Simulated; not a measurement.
# Y2O2Br2, r2SCAN: a self-consistent calculation at fixed positions

Program: an electronic-structure code (development build), plane waves with its own PAW datasets. The cell is a known structure type with other elements put in, at an estimated volume. It was generated, and needn't be a real material.

## Input

Lengths are in Å, energies in eV and positions fractional. Keys for the starting density, mixing and convergence are left out.

```yaml
crystal:
  lattice:
    - [4.363344, 0.0, 0.0]
    - [-2.181672, 3.778768, 0.0]
    - [-2.181672, 1.259589, 7.235853]
  atoms:
    - { symbol: "Y", position: [0.2412, 0.7588, 0.7236] }
    - { symbol: "Y", position: [0.7588, 0.2412, 0.2764] }
    - { symbol: O, position: [0.372, 0.628, 0.116] }
    - { symbol: O, position: [0.628, 0.372, 0.884] }
    - { symbol: Br, position: [0.117, 0.883, 0.351] }
    - { symbol: Br, position: [0.883, 0.117, 0.649] }
kpoints:
  mp_grid: { grid: [5, 5, 3], shift: [0.0, 0.0, 0.5] }
magnetization:
  spin_polarized: false
scf:
  occupations: { method: methfessel_paxton, width: 0.0151 }
  lower_state_search: "off"
hamiltonian:
  pseudopotentials: { kind: paw }
  xc: r2scan
basis:
  ecutwfc: 500
```

## Result

- Free energy: -14445.7254 eV per cell, -2407.6209 eV per atom (its zero depends on the PAW datasets)
- Energy extrapolated to zero smearing: -14445.7254 eV per cell
- Valence electrons: 48
- k-points at the start of the run: 24
- Spin: not polarised

Electrons near each atom are the smooth valence density's integral over a sphere (radii in Å: Y 1.40, O 0.95, Br 1.40). The spheres may overlap, only waves up to 11 Å⁻¹ are summed, and the values aren't ionic charges.

| Atom | Electrons |
|---|---|
| Y 1 | 8.89 |
| Y 2 | 8.89 |
| O 3 | 5.47 |
| O 4 | 5.47 |
| Br 5 | 6.49 |
| Br 6 | 6.49 |

Long-wave Fourier components of the smooth valence density, as its integral over the cell times exp(-iG·r), in electrons:

| h k l | d, Å | Re | Im |
|---|---|---|---|
| 0 0 1 | 7.236 | -1.20 | 0.00 |
| 0 1 0 | 3.723 | -0.58 | 0.00 |
| 1 0 0 | 3.723 | -0.58 | 0.00 |
| 1 -1 -1 | 3.723 | -0.58 | 0.00 |
| 0 0 2 | 3.618 | -12.9 | 0.00 |
| 1 0 -1 | 3.569 | -12.0 | 0.00 |
| 0 1 1 | 3.569 | -12.0 | 0.00 |
| 1 -1 0 | 3.569 | -12.0 | 0.00 |
| 0 1 -1 | 3.101 | -4.86 | 0.00 |
| 1 0 1 | 3.101 | -4.86 | 0.00 |
| 1 -1 -2 | 3.101 | -4.86 | 0.00 |
| 0 1 2 | 2.850 | 4.04 | 0.00 |
| 1 0 -2 | 2.850 | 4.04 | 0.00 |
| 1 -1 1 | 2.850 | 4.03 | 0.00 |

This state isn't known to be the ground state.
